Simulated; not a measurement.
# F6TiAg, r2SCAN +U: a self-consistent calculation at fixed positions

Program: an electronic-structure code (development build), plane waves with its own PAW datasets. The cell matches entry 1509334 of the Crystallography Open Database, at 1.005 times its volume per atom. It carries a charge of +2 e.

## Input

Lengths are in Å, energies in eV and positions fractional. Keys for the starting density, mixing and convergence are left out.

```yaml
crystal:
  lattice:
    - [5.1684343, 0.0, 0.0]
    - [-2.4642614, 4.54427574, 0.0]
    - [-0.12598559, -3.00192881, 4.82530435]
  atoms:
    - { symbol: F, position: [0.5802, 0.4397, 0.7236], spin: 0.6 }
    - { symbol: F, position: [0.4198, 0.5603, 0.2764], spin: 0.6 }
    - { symbol: Ti, position: [0.5, 0.0, 0.5], spin: 0.06 }
    - { symbol: F, position: [0.2685, 0.8775, 0.7277], spin: 0.6 }
    - { symbol: F, position: [0.7315, 0.1225, 0.2723], spin: 0.6 }
    - { symbol: F, position: [0.8632, 0.1258, 0.7329], spin: 0.6 }
    - { symbol: F, position: [0.1368, 0.8742, 0.2671], spin: 0.6 }
    - { symbol: Ag, position: [0.0, 0.0, 0.0], spin: 0.6 }
kpoints:
  mp_grid: { grid: [4, 5, 4], shift: [0.5, 0.0, 0.0] }
magnetization:
  spin_polarized: true
scf:
  occupations: { method: cold, width: 0.1871 }
  lower_state_search: "off"
hamiltonian:
  pseudopotentials: { kind: paw }
  xc: r2scan
  hubbard: { projectors: atomic, sites: [{ species: Ti, l: d, u_eff: 2.88 }] }
total_charge: 2
basis:
  ecutwfc: 500
```

## Result

- Free energy: -14971.2572 eV per cell, -1871.4071 eV per atom (its zero depends on the PAW datasets)
- Valence electrons: 71
- Spin: collinear
- Total spin moment of the cell: about 1.2 μB

Electrons near each atom are the smooth valence density's integral over a sphere (radii in Å: F 0.96, Ti 1.40, Ag 1.40). The spheres may overlap, only waves up to 11 Å⁻¹ are summed, and the values aren't ionic charges. The spin moments are the program's own, from other spheres that don't overlap.

| Atom | Electrons | Spin moment, μB |
|---|---|---|
| F 1 | 6.60 | 0.25 |
| F 2 | 6.60 | 0.25 |
| Ti 3 | 11.91 | -0.01 |
| F 4 | 6.59 | 0.12 |
| F 5 | 6.59 | 0.12 |
| F 6 | 6.60 | 0.00 |
| F 7 | 6.60 | 0.00 |
| Ag 8 | 17.35 | 0.47 |

Eigenvalues of the Hubbard occupation matrices (spin up; spin down):

- Ti 3 3d: 0.21 0.23 0.23 0.40 0.42; 0.21 0.24 0.25 0.39 0.43

Long-wave Fourier components of the smooth valence density, as the integral over the cell of the density times exp(-iG·r), in electrons:

| h k l | d, Å | Re | Im |
|---|---|---|---|
| 0 0 1 | 4.825 | 1.17 | 0.00 |
| 0 1 -1 | 4.329 | 1.20 | 0.00 |
| 1 0 0 | 4.328 | 1.99 | 0.00 |
| 1 -1 0 | 4.259 | 3.51 | 0.00 |
| 0 1 0 | 3.858 | 28.0 | 0.00 |
| 1 0 -1 | 3.858 | 26.2 | 0.00 |
| 1 -1 1 | 3.767 | 26.8 | 0.00 |
| 0 1 -2 | 2.823 | 14.0 | 0.00 |
| 1 0 1 | 2.823 | 16.8 | 0.00 |
| 1 -1 -1 | 2.821 | 14.3 | 0.00 |
| 1 1 -1 | 2.644 | 5.60 | 0.00 |
| 1 -2 1 | 2.584 | 3.47 | 0.00 |
| 2 -1 0 | 2.583 | 2.20 | 0.00 |
| 0 1 1 | 2.448 | 8.00 | 0.00 |

This state isn't known to be the ground state.
